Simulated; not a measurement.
# PbCs2Cl6, PBE: a self-consistent calculation at fixed positions

Program: an electronic-structure code (development build), plane waves with its own PAW datasets. The cell is strained, with displaced atoms. It was generated, and needn't be a real material.

## Input

Lengths are in Å, energies in eV and positions fractional. Keys for the starting density, mixing and convergence are left out.

```yaml
crystal:
  lattice:
    - [-0.247413, 5.02554, 4.995723]
    - [5.24256, -0.200725, 4.949036]
    - [5.188705, 4.924997, -0.14687]
  atoms:
    - { symbol: Pb, position: [0.003665, 0.982541, 0.027278] }
    - { symbol: Cs, position: [0.291267, 0.221781, 0.222003] }
    - { symbol: Cs, position: [0.765383, 0.726057, 0.799374] }
    - { symbol: Cl, position: [0.744224, 0.270958, 0.202355] }
    - { symbol: Cl, position: [0.239323, 0.782481, 0.207538] }
    - { symbol: Cl, position: [0.278413, 0.811525, 0.707289] }
    - { symbol: Cl, position: [0.785658, 0.258431, 0.743465] }
    - { symbol: Cl, position: [0.209502, 0.252243, 0.78289] }
    - { symbol: Cl, position: [0.757329, 0.816631, 0.249202] }
kpoints:
  mp_grid: { grid: [3, 3, 3], shift: [0.5, 0.5, 0.5] }
magnetization:
  spin_polarized: false
scf:
  occupations: { method: fermi_dirac }
  lower_state_search: "off"
hamiltonian:
  pseudopotentials: { kind: paw }
  xc: pbe
basis:
  ecutwfc: 420
```

## Result

- Free energy: -29733.2862 eV per cell, -3303.6985 eV per atom (its zero depends on the PAW datasets)
- Energy extrapolated to zero smearing: -29733.2861 eV per cell
- Valence electrons: 74
- k-points at the start of the run: 14
- Spin: not polarised

Electrons near each atom are the smooth valence density's integral over a sphere (radii in Å: Pb 1.40, Cs 1.40, Cl 1.28). The spheres may overlap, only waves up to 11 Å⁻¹ are summed, and the values aren't ionic charges.

| Atom | Electrons |
|---|---|
| Pb 1 | 12.59 |
| Cs 2 | 6.71 |
| Cs 3 | 6.70 |
| Cl 4 | 6.27 |
| Cl 5 | 6.45 |
| Cl 6 | 6.21 |
| Cl 7 | 6.22 |
| Cl 8 | 6.27 |
| Cl 9 | 6.46 |

Long-wave Fourier components of the smooth valence density, as the integral over the cell of the density times exp(-iG·r), in electrons:

| h k l | d, Å | Re | Im |
|---|---|---|---|
| 1 0 0 | 6.087 | 12.7 | 0.09 |
| 0 1 0 | 6.022 | 16.2 | -0.02 |
| 0 0 1 | 5.942 | 17.1 | -1.76 |
| 1 1 1 | 5.719 | 16.8 | -1.60 |
| 0 1 1 | 5.330 | 9.90 | -5.32 |
| 1 0 1 | 5.069 | 10.5 | 2.32 |
| 1 1 0 | 5.042 | 9.78 | -3.57 |
| 1 -1 0 | 3.785 | 7.71 | -3.46 |
| 1 0 -1 | 3.735 | 8.54 | -0.24 |
| 0 1 -1 | 3.614 | 7.10 | 3.09 |
| 1 2 1 | 3.595 | 10.3 | 5.05 |
| 1 1 2 | 3.570 | 7.35 | -8.77 |
| 2 1 1 | 3.537 | 8.30 | -1.99 |
| 1 -1 -1 | 3.265 | 11.3 | -0.16 |

This state isn't known to be the ground state.
